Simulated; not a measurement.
# K2H2Cl2, a composed functional: a self-consistent calculation at fixed positions

Program: an electronic-structure code (development build), plane waves with its own PAW datasets. The cell is a known structure type with other elements put in, at an estimated volume. It was generated, and needn't be a real material.

## Input

Lengths are in Å, energies in eV and positions fractional. Keys for the starting density, mixing and convergence are left out.

```yaml
crystal:
  lattice:
    - [4.411282, 0.0, 0.0]
    - [0.0, 4.411282, 0.0]
    - [0.0, 0.0, 7.207362]
  atoms:
    - { symbol: K, position: [0.0, 0.5, 0.215] }
    - { symbol: K, position: [0.5, 0.0, 0.785] }
    - { symbol: H, position: [0.0, 0.0, 0.0] }
    - { symbol: H, position: [0.5, 0.5, 0.0] }
    - { symbol: Cl, position: [0.0, 0.5, 0.65] }
    - { symbol: Cl, position: [0.5, 0.0, 0.35] }
kpoints:
  mp_grid: { grid: [2, 2, 2], shift: [0, 0, 0] }
magnetization:
  spin_polarized: false
scf:
  occupations: { method: fermi_dirac }
hamiltonian:
  pseudopotentials: { kind: paw }
  xc:
    exchange: pbe
    correlation: pbe
    exx: { coeff: 0.453, omega: 0.261 }
basis:
  ecutwfc: 420
```

## Result

The hybrid ran on the mesh above. Its free energy and density were then corrected to a 4×4×3 mesh, by adding the change that a PBE run showed between the two meshes.

- Free energy: -5272.1473 eV per cell, -878.6912 eV per atom (its zero depends on the PAW datasets)
- Valence electrons: 34
- k-points at the start of the run: 6
- Spin: not polarised

Electrons near each atom are the smooth valence density's integral over a sphere (radii in Å: K 1.40, H 0.66, Cl 1.28). The spheres may overlap, only waves up to 11 Å⁻¹ are summed, and the values aren't ionic charges.

| Atom | Electrons |
|---|---|
| K 1 | 7.83 |
| K 2 | 7.83 |
| H 3 | 0.46 |
| H 4 | 0.46 |
| Cl 5 | 6.14 |
| Cl 6 | 6.14 |

Long-wave Fourier components of the smooth valence density, as its integral over the cell times exp(-iG·r), in electrons:

| h k l | d, Å | Re | Im |
|---|---|---|---|
| 0 0 1 | 7.207 | -2.25 | 0.00 |
| 0 1 1 | 3.763 | 0.00 | 4.23 |
| 0 1 -1 | 3.763 | 0.00 | -4.23 |
| 1 0 1 | 3.763 | 0.00 | -4.23 |
| 1 0 -1 | 3.763 | 0.00 | 4.23 |
| 0 0 2 | 3.604 | -11.9 | 0.00 |
| 1 1 0 | 3.119 | -16.6 | 0.00 |
| 1 -1 0 | 3.119 | -16.6 | 0.00 |
| 1 1 1 | 2.863 | 2.79 | 0.00 |
| 1 1 -1 | 2.863 | 2.79 | 0.00 |
| 1 -1 1 | 2.863 | 2.79 | 0.00 |
| 1 -1 -1 | 2.863 | 2.79 | 0.00 |
| 0 1 2 | 2.791 | 0.00 | 9.98 |
| 0 1 -2 | 2.791 | 0.00 | -9.98 |

This state isn't known to be the ground state.
